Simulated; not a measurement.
# K4H4C4S4, a composed functional: a self-consistent calculation at fixed positions

Program: an electronic-structure code (development build), plane waves with its own PAW datasets. The cell is a known structure type with other elements put in, then strained and with its atoms displaced. It was generated, and needn't be a real material.

## Input

Lengths are in Å, energies in eV and positions fractional. Keys for the starting density, mixing and convergence are left out.

```yaml
crystal:
  lattice:
    - [6.592487, -0.026335, 0.014049]
    - [-0.029973, 7.49615, 0.023717]
    - [0.013996, 0.02076, 6.637405]
  atoms:
    - { symbol: K, position: [0.210314, 0.999953, 0.746308] }
    - { symbol: K, position: [0.780056, 0.502421, 0.246963] }
    - { symbol: K, position: [0.793603, 0.996573, 0.250036] }
    - { symbol: K, position: [0.20135, 0.502284, 0.76016] }
    - { symbol: H, position: [0.086901, 0.247093, 0.397816] }
    - { symbol: H, position: [0.915454, 0.252188, 0.902553] }
    - { symbol: H, position: [0.083164, 0.749902, 0.096626] }
    - { symbol: H, position: [0.914351, 0.751738, 0.600348] }
    - { symbol: C, position: [0.205869, 0.259164, 0.27394] }
    - { symbol: C, position: [0.795877, 0.253837, 0.794727] }
    - { symbol: C, position: [0.197743, 0.755279, 0.206329] }
    - { symbol: C, position: [0.785106, 0.739185, 0.714043] }
    - { symbol: S, position: [0.392058, 0.257924, 0.089634] }
    - { symbol: S, position: [0.619594, 0.247049, 0.604793] }
    - { symbol: S, position: [0.391457, 0.753741, 0.406385] }
    - { symbol: S, position: [0.605338, 0.746355, 0.907116] }
kpoints:
  mp_grid: { grid: [3, 3, 3], shift: [0.5, 0.0, 0.5] }
magnetization:
  spin_polarized: false
scf:
  occupations: { method: fermi_dirac, width: 0.0572 }
  lower_state_search: "off"
hamiltonian:
  pseudopotentials: { kind: paw }
  xc: { exchange: r2scan, correlation: pbe }
basis:
  ecutwfc: 500
```

## Result

- Free energy: -10854.9073 eV per cell, -678.4317 eV per atom (its zero depends on the PAW datasets)
- Energy extrapolated to zero smearing: -10854.8244 eV per cell
- Valence electrons: 80
- k-points at the start of the run: 14
- Spin: not polarised

Electrons near each atom are the smooth valence density's integral over a sphere (radii in Å: K 1.40, H 0.66, C 1.06, S 1.32). The spheres may overlap, only waves up to 11 Å⁻¹ are summed, and the values aren't ionic charges.

| Atom | Electrons |
|---|---|
| K 1 | 7.83 |
| K 2 | 7.84 |
| K 3 | 7.83 |
| K 4 | 7.83 |
| H 5 | 0.77 |
| H 6 | 0.86 |
| H 7 | 0.88 |
| H 8 | 0.77 |
| C 9 | 3.79 |
| C 10 | 3.89 |
| C 11 | 3.76 |
| C 12 | 3.78 |
| S 13 | 5.44 |
| S 14 | 5.46 |
| S 15 | 5.28 |
| S 16 | 5.42 |

Long-wave Fourier components of the smooth valence density, as its integral over the cell times exp(-iG·r), in electrons:

| h k l | d, Å | Re | Im |
|---|---|---|---|
| 0 1 0 | 7.496 | -0.61 | 0.47 |
| 0 0 1 | 6.637 | 1.43 | 0.24 |
| 1 0 0 | 6.592 | -1.22 | 0.44 |
| 0 1 1 | 4.985 | -0.69 | -0.70 |
| 1 -1 0 | 4.970 | 0.10 | -0.20 |
| 0 1 -1 | 4.954 | -1.51 | -0.36 |
| 1 1 0 | 4.931 | 0.31 | -0.63 |
| 1 0 1 | 4.687 | 6.87 | -0.37 |
| 1 0 -1 | 4.667 | -6.80 | -0.59 |
| 1 -1 -1 | 3.980 | 4.04 | 1.71 |
| 1 -1 1 | 3.977 | 4.30 | -1.33 |
| 1 1 1 | 3.972 | -3.42 | 0.33 |
| 1 1 -1 | 3.944 | -4.49 | 1.04 |
| 0 2 0 | 3.748 | -4.06 | 0.41 |

This state isn't known to be the ground state.
